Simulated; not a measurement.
# O11Al2K2, LDA: a self-consistent calculation at fixed positions

Program: an electronic-structure code (development build), plane waves with its own PAW datasets. The cell is a known structure type with other elements put in, then strained and with its atoms displaced. It was generated, and needn't be a real material.

## Input

Lengths are in Å, energies in eV and positions fractional. Keys for the starting density, mixing and convergence are left out.

```yaml
crystal:
  lattice:
    - [6.931166, 0.009332, 0.103541]
    - [-0.701289, 7.82422, 0.103321]
    - [-1.447689, -1.50977, 4.109797]
  atoms:
    - { symbol: O, position: [0.828132, 0.274815, 0.107497] }
    - { symbol: O, position: [0.152724, 0.726503, 0.900931] }
    - { symbol: Al, position: [0.727166, 0.469578, 0.668048] }
    - { symbol: Al, position: [0.265004, 0.545902, 0.310249] }
    - { symbol: O, position: [0.798935, 0.309295, 0.475097] }
    - { symbol: O, position: [0.22332, 0.717229, 0.568815] }
    - { symbol: O, position: [0.76588, 0.129004, 0.87626] }
    - { symbol: O, position: [0.252319, 0.874571, 0.118672] }
    - { symbol: O, position: [0.784262, 0.441062, 0.064568] }
    - { symbol: O, position: [0.243816, 0.579307, 0.992458] }
    - { symbol: O, position: [0.912174, 0.70785, 0.82216] }
    - { symbol: O, position: [0.062478, 0.314525, 0.172367] }
    - { symbol: O, position: [0.482933, 0.498071, 0.495127] }
    - { symbol: K, position: [0.694695, 0.838708, 0.272603] }
    - { symbol: K, position: [0.309474, 0.136824, 0.689085] }
kpoints:
  mp_grid: { grid: [3, 3, 4], shift: [0.0, 0.0, 0.0] }
magnetization:
  spin_polarized: false
scf:
  occupations: { method: gaussian, width: 0.0181 }
  lower_state_search: "off"
hamiltonian:
  pseudopotentials: { kind: paw }
  xc: lda
basis:
  ecutwfc: 420
```

## Result

- Free energy: -10104.3264 eV per cell, -673.6218 eV per atom (its zero depends on the PAW datasets)
- Energy extrapolated to zero smearing: -10104.3253 eV per cell
- Valence electrons: 90
- k-points at the start of the run: 19
- Spin: not polarised

Electrons near each atom are the smooth valence density's integral over a sphere (radii in Å: O 0.95, Al 1.40, K 1.40). The spheres may overlap, only waves up to 11 Å⁻¹ are summed, and the values aren't ionic charges.

| Atom | Electrons |
|---|---|
| O 1 | 6.08 |
| O 2 | 5.95 |
| Al 3 | 4.88 |
| Al 4 | 5.85 |
| O 5 | 5.72 |
| O 6 | 5.65 |
| O 7 | 5.91 |
| O 8 | 5.89 |
| O 9 | 5.74 |
| O 10 | 5.85 |
| O 11 | 5.54 |
| O 12 | 5.56 |
| O 13 | 5.84 |
| K 14 | 7.78 |
| K 15 | 7.77 |

Long-wave Fourier components of the smooth valence density, as its integral over the cell times exp(-iG·r), in electrons:

| h k l | d, Å | Re | Im |
|---|---|---|---|
| 0 1 0 | 7.390 | -12.0 | 2.01 |
| 1 0 0 | 6.490 | 8.84 | 0.15 |
| 1 -1 0 | 5.414 | -19.5 | -0.18 |
| 1 1 0 | 4.472 | 13.5 | -2.25 |
| 0 1 -1 | 4.270 | 3.44 | -0.73 |
| 1 0 -1 | 4.212 | 5.65 | 1.08 |
| 0 0 1 | 4.152 | 9.69 | -0.99 |
| 1 1 -1 | 4.043 | 12.7 | -0.06 |
| 0 2 0 | 3.695 | -15.2 | 1.17 |
| 1 -2 0 | 3.511 | -2.79 | -3.54 |
| 1 -1 -1 | 3.367 | -25.5 | 1.15 |
| 0 2 -1 | 3.365 | -26.3 | 1.15 |
| 2 0 0 | 3.245 | -28.9 | 5.35 |
| 1 -1 1 | 3.227 | 1.41 | 1.61 |

This state isn't known to be the ground state.
